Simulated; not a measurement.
# Bi2ILaO4, HSE06: a self-consistent calculation at fixed positions

Program: an electronic-structure code (development build), plane waves with its own PAW datasets. The cell is a known structure type with other elements put in, at an estimated volume. It was generated, and needn't be a real material.

## Input

Lengths are in Å, energies in eV and positions fractional. Keys for the starting density, mixing and convergence are left out.

```yaml
crystal:
  lattice:
    - [3.996225, 0.0, 0.0]
    - [0.0, 3.996225, 0.0]
    - [0.0, 0.0, 9.783124]
  atoms:
    - { symbol: Bi, position: [0.5, 0.5, 0.7409] }
    - { symbol: Bi, position: [0.5, 0.5, 0.2591] }
    - { symbol: I, position: [0.0, 0.0, 0.5] }
    - { symbol: La, position: [0.0, 0.0, 0.0] }
    - { symbol: O, position: [0.5, 0.0, 0.857] }
    - { symbol: O, position: [0.0, 0.5, 0.857] }
    - { symbol: O, position: [0.5, 0.0, 0.143] }
    - { symbol: O, position: [0.0, 0.5, 0.143] }
kpoints:
  mp_grid: { grid: [3, 3, 1], shift: [0, 0, 0] }
magnetization:
  spin_polarized: false
scf:
  occupations: { method: fermi_dirac }
hamiltonian:
  pseudopotentials: { kind: paw }
  xc: hse06
total_charge: -2
basis:
  ecutwfc: 420
```

## Result

The hybrid ran on the mesh above. Its free energy and density were then corrected to a 5×5×2 mesh, by adding the change that a PBE run showed between the two meshes.

- Free energy: -40822.2884 eV per cell, -5102.7860 eV per atom (its zero depends on the PAW datasets)
- Valence electrons: 84
- k-points at the start of the run: 3
- Spin: not polarised

Electrons near each atom are the smooth valence density's integral over a sphere (radii in Å: Bi 1.40, I 1.40, La 1.40, O 0.95). The spheres may overlap, only waves up to 11 Å⁻¹ are summed, and the values aren't ionic charges.

| Atom | Electrons |
|---|---|
| Bi 1 | 12.85 |
| Bi 2 | 12.85 |
| I 3 | 15.25 |
| La 4 | 8.39 |
| O 5 | 5.75 |
| O 6 | 5.75 |
| O 7 | 5.75 |
| O 8 | 5.75 |

Long-wave Fourier components of the smooth valence density, as its integral over the cell times exp(-iG·r), in electrons:

| h k l | d, Å | Re | Im |
|---|---|---|---|
| 0 0 1 | 9.783 | 6.80 | 0.00 |
| 0 0 2 | 4.892 | -6.41 | 0.00 |
| 0 1 0 | 3.996 | -1.71 | 0.00 |
| 1 0 0 | 3.996 | -1.71 | 0.00 |
| 0 1 1 | 3.700 | -5.21 | 0.00 |
| 0 1 -1 | 3.700 | -5.21 | 0.00 |
| 1 0 1 | 3.700 | -5.21 | 0.00 |
| 1 0 -1 | 3.700 | -5.21 | 0.00 |
| 0 0 3 | 3.261 | -20.4 | 0.00 |
| 0 1 2 | 3.095 | 30.8 | 0.00 |
| 0 1 -2 | 3.095 | 30.8 | 0.00 |
| 1 0 2 | 3.095 | 30.8 | 0.00 |
| 1 0 -2 | 3.095 | 30.8 | 0.00 |
| 1 1 0 | 2.826 | 10.5 | 0.00 |

This state isn't known to be the ground state.
